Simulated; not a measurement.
# CsEuCl3, a composed functional: a self-consistent calculation at fixed positions

Program: an electronic-structure code (development build), plane waves with its own PAW datasets. The cell is strained, with displaced atoms. It was generated, and needn't be a real material.

## Input

Lengths are in Å, energies in eV and positions fractional. Keys for the starting density, mixing and convergence are left out.

```yaml
crystal:
  lattice:
    - [5.452103, 0.135426, 0.039652]
    - [0.135426, 5.665353, -0.072654]
    - [0.039872, -0.073057, 5.939689]
  atoms:
    - { symbol: Cs, position: [0.012716, 0.972365, 0.97863] }
    - { symbol: Eu, position: [0.470769, 0.519716, 0.52583], spin: 7.0 }
    - { symbol: Cl, position: [0.486173, 0.522876, 0.002975] }
    - { symbol: Cl, position: [0.033289, 0.462052, 0.494249] }
    - { symbol: Cl, position: [0.496605, 0.023377, 0.520926] }
kpoints:
  mp_grid: { grid: [2, 2, 2], shift: [0, 0, 0] }
magnetization:
  spin_polarized: true
scf:
  occupations: { method: fermi_dirac, width: 0.0117 }
hamiltonian:
  pseudopotentials: { kind: paw }
  xc: { preset: r2scan0, exx: 0.173 }
basis:
  ecutwfc: 500
```

## Result

The hybrid ran on the mesh above. Its free energy and density were then corrected to a 4×3×3 mesh, by adding the change that an r2SCAN run showed between the two meshes.

- Free energy: -17727.3423 eV per cell, -3545.4685 eV per atom (its zero depends on the PAW datasets)
- Valence electrons: 47
- k-points at the start of the run: 8
- Spin: collinear
- Total spin moment of the cell: about 7.0 μB

Electrons near each atom are the smooth valence density's integral over a sphere (radii in Å: Cs 1.40, Eu 1.40, Cl 1.28). The spheres may overlap, only waves up to 11 Å⁻¹ are summed, and the values aren't ionic charges. The spin moments are the program's own, from other spheres that don't overlap.

| Atom | Electrons | Spin moment, μB |
|---|---|---|
| Cs 1 | 6.66 | 0.00 |
| Eu 2 | 14.92 | 6.77 |
| Cl 3 | 6.24 | -0.01 |
| Cl 4 | 6.33 | -0.02 |
| Cl 5 | 6.26 | -0.01 |

Long-wave Fourier components of the smooth valence density, as its integral over the cell times exp(-iG·r), in electrons:

| h k l | d, Å | Re | Im |
|---|---|---|---|
| 0 0 1 | 5.938 | -13.6 | 3.63 |
| 0 1 0 | 5.659 | -13.4 | 1.39 |
| 1 0 0 | 5.447 | -13.4 | -4.87 |
| 0 1 -1 | 4.150 | 11.9 | 2.38 |
| 0 1 1 | 4.045 | 11.2 | 1.50 |
| 1 0 1 | 4.044 | 11.9 | 0.48 |
| 1 1 0 | 4.024 | 11.7 | 1.37 |
| 1 0 -1 | 3.984 | 11.0 | 4.51 |
| 1 -1 0 | 3.832 | 11.1 | 4.80 |
| 1 1 -1 | 3.342 | 5.48 | -2.70 |
| 1 1 1 | 3.320 | 4.96 | 0.81 |
| 1 -1 1 | 3.261 | 4.54 | -2.55 |
| 1 -1 -1 | 3.179 | 4.68 | -5.67 |
| 0 0 2 | 2.969 | 22.5 | -3.14 |

This state isn't known to be the ground state.
